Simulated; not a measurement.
# Fe3Ho3Mn3, r2SCAN: a self-consistent calculation at fixed positions

Program: an electronic-structure code (development build), plane waves with its own PAW datasets. The cell is a known structure type with other elements put in, at an estimated volume. It was generated, and needn't be a real material.

## Input

Lengths are in Å, energies in eV and positions fractional. Keys for the starting density, mixing and convergence are left out.

```yaml
crystal:
  lattice:
    - [3.41055991, 5.90726304, 0.0]
    - [-3.41055991, 5.90726304, 0.0]
    - [0.0, 0.0, 4.15557386]
  atoms:
    - { symbol: Fe, position: [0.2513, 0.7487, 0.0], spin: 4.0 }
    - { symbol: Fe, position: [0.7487, 0.0, 0.0], spin: 4.0 }
    - { symbol: Fe, position: [0.0, 0.2513, 0.0], spin: 4.0 }
    - { symbol: Ho, position: [0.5764, 0.4236, 0.5], spin: 4.0 }
    - { symbol: Ho, position: [0.4236, 0.0, 0.5], spin: 4.0 }
    - { symbol: Ho, position: [0.0, 0.5764, 0.5], spin: 4.0 }
    - { symbol: Mn, position: [0.0, 0.0, 0.5], spin: 4.5 }
    - { symbol: Mn, position: [0.3333, 0.3334, 0.0], spin: 4.5 }
    - { symbol: Mn, position: [0.6667, 0.6666, 0.0], spin: 4.5 }
kpoints:
  mp_grid: { grid: [3, 3, 4], shift: [0.0, 0.0, 0.5] }
magnetization:
  spin_polarized: true
scf:
  occupations: { method: cold, width: 0.1296 }
hamiltonian:
  pseudopotentials: { kind: paw }
  xc: r2scan
basis:
  ecutwfc: 500
```

## Result

- Free energy: -59163.6980 eV per cell, -6573.7442 eV per atom (its zero depends on the PAW datasets)
- Energy extrapolated to zero smearing: -59163.7036 eV per cell
- Valence electrons: 156
- k-points at the start of the run: 18 (the crystal's symmetry wasn't imposed)
- Spin: collinear
- Total spin moment of the cell: about 4.5 μB

Electrons near each atom are the smooth valence density's integral over a sphere (radii in Å: Fe 1.40, Ho 1.40, Mn 1.40). The spheres may overlap, only waves up to 11 Å⁻¹ are summed, and the values aren't ionic charges. The spin moments are the program's own, from other spheres that don't overlap.

| Atom | Electrons | Spin moment, μB |
|---|---|---|
| Fe 1 | 15.38 | 2.90 |
| Fe 2 | 15.39 | 2.90 |
| Fe 3 | 15.38 | 2.90 |
| Ho 4 | 18.87 | -4.31 |
| Ho 5 | 18.87 | -4.31 |
| Ho 6 | 18.87 | -4.31 |
| Mn 7 | 14.29 | 3.75 |
| Mn 8 | 14.43 | 3.42 |
| Mn 9 | 14.43 | 3.41 |

Long-wave Fourier components of the smooth valence density, as its integral over the cell times exp(-iG·r), in electrons:

| h k l | d, Å | Re | Im |
|---|---|---|---|
| 0 1 0 | 5.907 | 0.09 | 0.00 |
| 1 0 0 | 5.907 | 0.11 | 0.00 |
| 1 1 0 | 5.907 | 0.11 | 0.00 |
| 0 0 1 | 4.156 | 3.64 | 0.00 |
| 1 -1 0 | 3.411 | 3.55 | -0.72 |
| 1 2 0 | 3.411 | 3.55 | -0.72 |
| 2 1 0 | 3.411 | 3.56 | 0.73 |
| 0 1 1 | 3.399 | 0.97 | 0.00 |
| 0 1 -1 | 3.399 | 0.97 | 0.00 |
| 1 0 1 | 3.399 | 0.98 | 0.00 |
| 1 0 -1 | 3.399 | 0.98 | 0.00 |
| 1 1 1 | 3.399 | 0.98 | 0.00 |
| 1 1 -1 | 3.399 | 0.98 | 0.00 |
| 0 2 0 | 2.954 | 17.2 | 0.00 |

This state isn't known to be the ground state. An open f shell has many self-consistent states, and a run often ends in a higher one.
